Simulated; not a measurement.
# CrCaF6, r2SCAN: a self-consistent calculation at fixed positions

Program: an electronic-structure code (development build), plane waves with its own PAW datasets. The cell is strained, with displaced atoms. It was generated, and needn't be a real material.

## Input

Lengths are in Å, energies in eV and positions fractional. Keys for the starting density, mixing and convergence are left out.

```yaml
crystal:
  lattice:
    - [2.77782, 4.793001, 0.006155]
    - [-2.764555, 4.785342, 0.020259]
    - [-0.016892, -3.179298, 4.845981]
  atoms:
    - { symbol: Cr, position: [0.980047, 0.012957, 0.991462] }
    - { symbol: Ca, position: [0.520915, 0.488135, 0.509875] }
    - { symbol: F, position: [0.223833, 0.637324, 0.759482] }
    - { symbol: F, position: [0.943724, 0.231351, 0.783336] }
    - { symbol: F, position: [0.624552, 0.916799, 0.748885] }
    - { symbol: F, position: [0.767683, 0.371654, 0.211071] }
    - { symbol: F, position: [0.07631, 0.798698, 0.233334] }
    - { symbol: F, position: [0.38592, 0.050677, 0.220686] }
kpoints:
  mp_grid: { grid: [4, 4, 4], shift: [0.0, 0.0, 0.0] }
magnetization:
  spin_polarized: true
scf:
  occupations: { method: fermi_dirac }
hamiltonian:
  pseudopotentials: { kind: paw }
  xc: r2scan
basis:
  ecutwfc: 500
```

## Result

- Free energy: -10070.3756 eV per cell, -1258.7970 eV per atom (its zero depends on the PAW datasets)
- Energy extrapolated to zero smearing: -10070.3609 eV per cell
- Valence electrons: 66
- k-points at the start of the run: 36
- Spin: collinear
- Total spin moment of the cell: about 2.0 μB

Electrons near each atom are the smooth valence density's integral over a sphere (radii in Å: Cr 1.40, Ca 1.40, F 0.96). The spheres may overlap, only waves up to 11 Å⁻¹ are summed, and the values aren't ionic charges. The spin moments are the program's own, from other spheres that don't overlap.

| Atom | Electrons | Spin moment, μB |
|---|---|---|
| Cr 1 | 13.46 | 1.81 |
| Ca 2 | 8.34 | 0.00 |
| F 3 | 6.68 | -0.03 |
| F 4 | 6.69 | -0.02 |
| F 5 | 6.68 | -0.01 |
| F 6 | 6.69 | 0.00 |
| F 7 | 6.66 | -0.03 |
| F 8 | 6.66 | -0.04 |

Long-wave Fourier components of the smooth valence density, as its integral over the cell times exp(-iG·r), in electrons:

| h k l | d, Å | Re | Im |
|---|---|---|---|
| 0 0 1 | 4.855 | 8.98 | 1.25 |
| 0 1 0 | 4.561 | 9.49 | -0.23 |
| 1 0 0 | 4.559 | 7.82 | 1.87 |
| 1 1 -1 | 4.542 | 8.74 | -0.35 |
| 1 0 -1 | 4.012 | 19.5 | 0.00 |
| 1 1 0 | 4.012 | 20.6 | -1.88 |
| 0 1 -1 | 3.989 | 19.2 | -0.85 |
| 0 1 1 | 2.909 | 12.5 | -3.07 |
| 1 0 1 | 2.899 | 14.0 | 1.64 |
| 1 1 -2 | 2.891 | 12.0 | -0.25 |
| 1 -1 0 | 2.771 | -1.30 | 0.69 |
| 2 1 -1 | 2.770 | -2.89 | 1.72 |
| 1 2 -1 | 2.763 | 1.30 | 1.51 |
| 1 1 1 | 2.495 | 1.39 | -1.68 |

This state isn't known to be the ground state.
